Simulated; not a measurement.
# Ti4, r2SCAN: a self-consistent calculation at fixed positions

Program: an electronic-structure code (development build), plane waves with its own PAW datasets. The cell is strained, with displaced atoms. It was generated, and needn't be a real material.

## Input

Lengths are in Å, energies in eV and positions fractional. Keys for the starting density, mixing and convergence are left out.

```yaml
crystal:
  lattice:
    - [4.440314, 2.564413, -0.013022]
    - [-1.47752, 2.559936, -0.002074]
    - [-0.00879, -0.00892, 4.740347]
  atoms:
    - { symbol: Ti, position: [0.156807, 0.524192, 0.235549] }
    - { symbol: Ti, position: [0.668207, 0.029426, 0.238611] }
    - { symbol: Ti, position: [0.313518, 0.969464, 0.762242] }
    - { symbol: Ti, position: [0.832163, 0.469692, 0.725989] }
kpoints:
  mp_grid: { grid: [4, 6, 4], shift: [0.0, 0.0, 0.5] }
magnetization:
  spin_polarized: false
scf:
  occupations: { method: fermi_dirac, width: 0.0103 }
  lower_state_search: "off"
hamiltonian:
  pseudopotentials: { kind: paw }
  xc: r2scan
basis:
  ecutwfc: 500
```

## Result

- Free energy: -10017.3077 eV per cell, -2504.3269 eV per atom (its zero depends on the PAW datasets)
- Energy extrapolated to zero smearing: -10017.3068 eV per cell
- Valence electrons: 48
- k-points at the start of the run: 48
- Spin: not polarised

Electrons near each atom are the smooth valence density's integral over a sphere (radii in Å: Ti 1.40). The spheres may overlap, only waves up to 11 Å⁻¹ are summed, and the values aren't ionic charges.

| Atom | Electrons |
|---|---|
| Ti 1 | 10.89 |
| Ti 2 | 10.85 |
| Ti 3 | 10.86 |
| Ti 4 | 10.88 |

Long-wave Fourier components of the smooth valence density, as its integral over the cell times exp(-iG·r), in electrons:

| h k l | d, Å | Re | Im |
|---|---|---|---|
| 1 0 0 | 5.128 | 1.65 | -0.14 |
| 0 0 1 | 4.740 | 0.86 | -0.07 |
| 1 0 -1 | 3.490 | -1.52 | -2.11 |
| 1 0 1 | 3.472 | 0.06 | -1.45 |
| 0 1 0 | 2.956 | -0.07 | -0.22 |
| 2 0 0 | 2.564 | -13.4 | -1.28 |
| 1 1 0 | 2.561 | -8.09 | -0.46 |
| 1 -1 0 | 2.561 | -15.9 | -0.53 |
| 0 1 -1 | 2.510 | 1.48 | 0.20 |
| 0 1 1 | 2.506 | 1.04 | 0.35 |
| 0 0 2 | 2.370 | -22.8 | -2.72 |
| 2 0 -1 | 2.260 | 18.0 | 0.44 |
| 1 1 -1 | 2.257 | -20.8 | -0.01 |
| 1 -1 -1 | 2.254 | -17.2 | 0.32 |

This state isn't known to be the ground state.
